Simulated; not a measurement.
# EuMn2As2F2, a composed functional: a self-consistent calculation at fixed positions

Program: an electronic-structure code (development build), plane waves with its own PAW datasets. The cell is a crystal's, with a point defect. It was generated, and needn't be a real material.

## Input

Lengths are in Å, energies in eV and positions fractional. Keys for the starting density, mixing and convergence are left out.

```yaml
crystal:
  lattice:
    - [4.127883, -0.088973, -0.047476]
    - [-0.088973, 4.027798, -0.047929]
    - [-0.105466, -0.106472, 9.166128]
  atoms:
    - { symbol: Eu, position: [0.99149, 0.510666, 0.832648] }
    - { symbol: Mn, position: [0.969529, 0.962338, 0.505849] }
    - { symbol: Mn, position: [0.511869, 0.481447, 0.483342] }
    - { symbol: As, position: [0.971191, 0.540583, 0.357061] }
    - { symbol: As, position: [0.491089, 0.023674, 0.663604] }
    - { symbol: F, position: [0.038793, 0.030013, 0.007372] }
    - { symbol: F, position: [0.486639, 0.483885, 0.005152] }
kpoints:
  mp_grid: { grid: [5, 5, 2], shift: [0.5, 0.0, 0.0] }
magnetization:
  spin_polarized: false
scf:
  occupations: { method: fermi_dirac, width: 0.0675 }
  lower_state_search: standard
hamiltonian:
  pseudopotentials: { kind: paw }
  xc: { exchange: r2scan, correlation: pbe }
basis:
  ecutwfc: 500
```

## Result

- Free energy: -27926.8297 eV per cell, -3989.5471 eV per atom (its zero depends on the PAW datasets)
- Energy extrapolated to zero smearing: -27926.7755 eV per cell
- Valence electrons: 91
- k-points at the start of the run: 26
- Spin: not polarised

Electrons near each atom are the smooth valence density's integral over a sphere (radii in Å: Eu 1.40, Mn 1.40, As 1.40, F 0.96). The spheres may overlap, only waves up to 11 Å⁻¹ are summed, and the values aren't ionic charges.

| Atom | Electrons |
|---|---|
| Eu 1 | 14.39 |
| Mn 2 | 14.61 |
| Mn 3 | 14.49 |
| As 4 | 14.31 |
| As 5 | 14.21 |
| F 6 | 6.65 |
| F 7 | 6.65 |

Long-wave Fourier components of the smooth valence density, as its integral over the cell times exp(-iG·r), in electrons:

| h k l | d, Å | Re | Im |
|---|---|---|---|
| 0 0 1 | 9.162 | -23.1 | 13.0 |
| 0 0 2 | 4.581 | 22.9 | 12.3 |
| 1 0 0 | 4.124 | 11.2 | 3.33 |
| 0 1 0 | 4.024 | -11.6 | 1.65 |
| 1 0 -1 | 3.795 | 2.77 | 1.40 |
| 1 0 1 | 3.728 | 5.79 | -12.9 |
| 0 1 -1 | 3.718 | -6.98 | -13.8 |
| 0 1 1 | 3.652 | -1.51 | 6.23 |
| 1 0 -2 | 3.102 | 0.40 | -23.7 |
| 0 1 -2 | 3.060 | 6.35 | 29.4 |
| 0 0 3 | 3.054 | 0.38 | -7.44 |
| 1 0 2 | 3.029 | -5.35 | 24.5 |
| 0 1 2 | 2.988 | -1.86 | -29.9 |
| 1 -1 0 | 2.946 | 3.25 | -10.2 |

This state isn't known to be the ground state.
